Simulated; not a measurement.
# O6Cr2Ni2, PBE +U: a self-consistent calculation at fixed positions

Program: an electronic-structure code (development build), plane waves with its own PAW datasets. The cell is a known structure type with other elements put in, at an estimated volume. It was generated, and needn't be a real material.

## Input

Lengths are in Å, energies in eV and positions fractional. Keys for the starting density, mixing and convergence are left out.

```yaml
crystal:
  lattice:
    - [2.30923554, -4.45211234, 0.0]
    - [0.0, 2.82493309, -4.14410363]
    - [3.13713147, 4.45211234, 0.0]
  atoms:
    - { symbol: O, position: [0.49, 0.72, 0.64] }
    - { symbol: O, position: [0.28, 0.13, 0.64] }
    - { symbol: O, position: [0.87, 0.51, 0.64] }
    - { symbol: O, position: [0.51, 0.28, 0.36] }
    - { symbol: O, position: [0.72, 0.87, 0.36] }
    - { symbol: O, position: [0.13, 0.49, 0.36] }
    - { symbol: Cr, position: [0.151, 0.849, 0.453] }
    - { symbol: Cr, position: [0.849, 0.151, 0.547] }
    - { symbol: Ni, position: [0.35, 0.65, 0.05] }
    - { symbol: Ni, position: [0.65, 0.35, 0.95] }
kpoints:
  mp_grid: { grid: [4, 4, 4], shift: [0.0, 0.0, 0.5] }
magnetization:
  spin_polarized: true
scf:
  occupations: { method: fermi_dirac, width: 0.038 }
hamiltonian:
  pseudopotentials: { kind: paw }
  xc: pbe
  hubbard:
    projectors: all-electron-ortho-atomic
    sites:
      - { species: Cr, l: d, u_eff: 1.72 }
      - { species: O, l: p, u_eff: 0.0 }
    v: [{ species: [Cr, O], l: [d, p], v: 0.24, r_cut: 2.162 }]
basis:
  ecutwfc: 420
```

## Result

- Free energy: -21825.8563 eV per cell, -2182.5856 eV per atom (its zero depends on the PAW datasets)
- Energy extrapolated to zero smearing: -21825.8395 eV per cell
- Valence electrons: 100
- k-points at the start of the run: 32 (the crystal's symmetry wasn't imposed)
- Spin: collinear
- Total spin moment of the cell: about 0.0 μB

Electrons near each atom are the smooth valence density's integral over a sphere (radii in Å: O 0.95, Cr 1.40, Ni 1.38). The spheres may overlap, only waves up to 11 Å⁻¹ are summed, and the values aren't ionic charges. The spin moments are the program's own, from other spheres that don't overlap.

| Atom | Electrons | Spin moment, μB |
|---|---|---|
| O 1 | 5.69 | -0.32 |
| O 2 | 5.69 | -0.32 |
| O 3 | 5.69 | -0.32 |
| O 4 | 5.69 | -0.32 |
| O 5 | 5.69 | -0.32 |
| O 6 | 5.69 | -0.32 |
| Cr 7 | 14.99 | 1.83 |
| Cr 8 | 14.99 | 1.83 |
| Ni 9 | 17.28 | -1.36 |
| Ni 10 | 17.28 | -1.36 |

Long-wave Fourier components of the smooth valence density, as the integral over the cell of the density times exp(-iG·r), in electrons:

| h k l | d, Å | Re | Im |
|---|---|---|---|
| 0 0 1 | 4.613 | -12.3 | 0.00 |
| 1 0 0 | 4.144 | -10.3 | 0.00 |
| 0 1 0 | 4.144 | -10.3 | 0.00 |
| 1 -1 -1 | 4.144 | -10.3 | 0.00 |
| 1 0 -1 | 3.679 | -15.1 | 0.00 |
| 0 1 1 | 3.679 | -15.1 | 0.00 |
| 1 -1 0 | 3.679 | -15.1 | 0.00 |
| 1 0 1 | 2.706 | -29.8 | 0.00 |
| 0 1 -1 | 2.706 | -29.8 | 0.00 |
| 1 -1 -2 | 2.706 | -29.8 | 0.00 |
| 1 1 0 | 2.508 | 30.7 | 0.00 |
| 2 -1 -1 | 2.508 | 30.7 | 0.00 |
| 1 -2 -1 | 2.508 | 30.7 | 0.00 |
| 1 0 -2 | 2.334 | 3.54 | 0.00 |

This state isn't known to be the ground state.
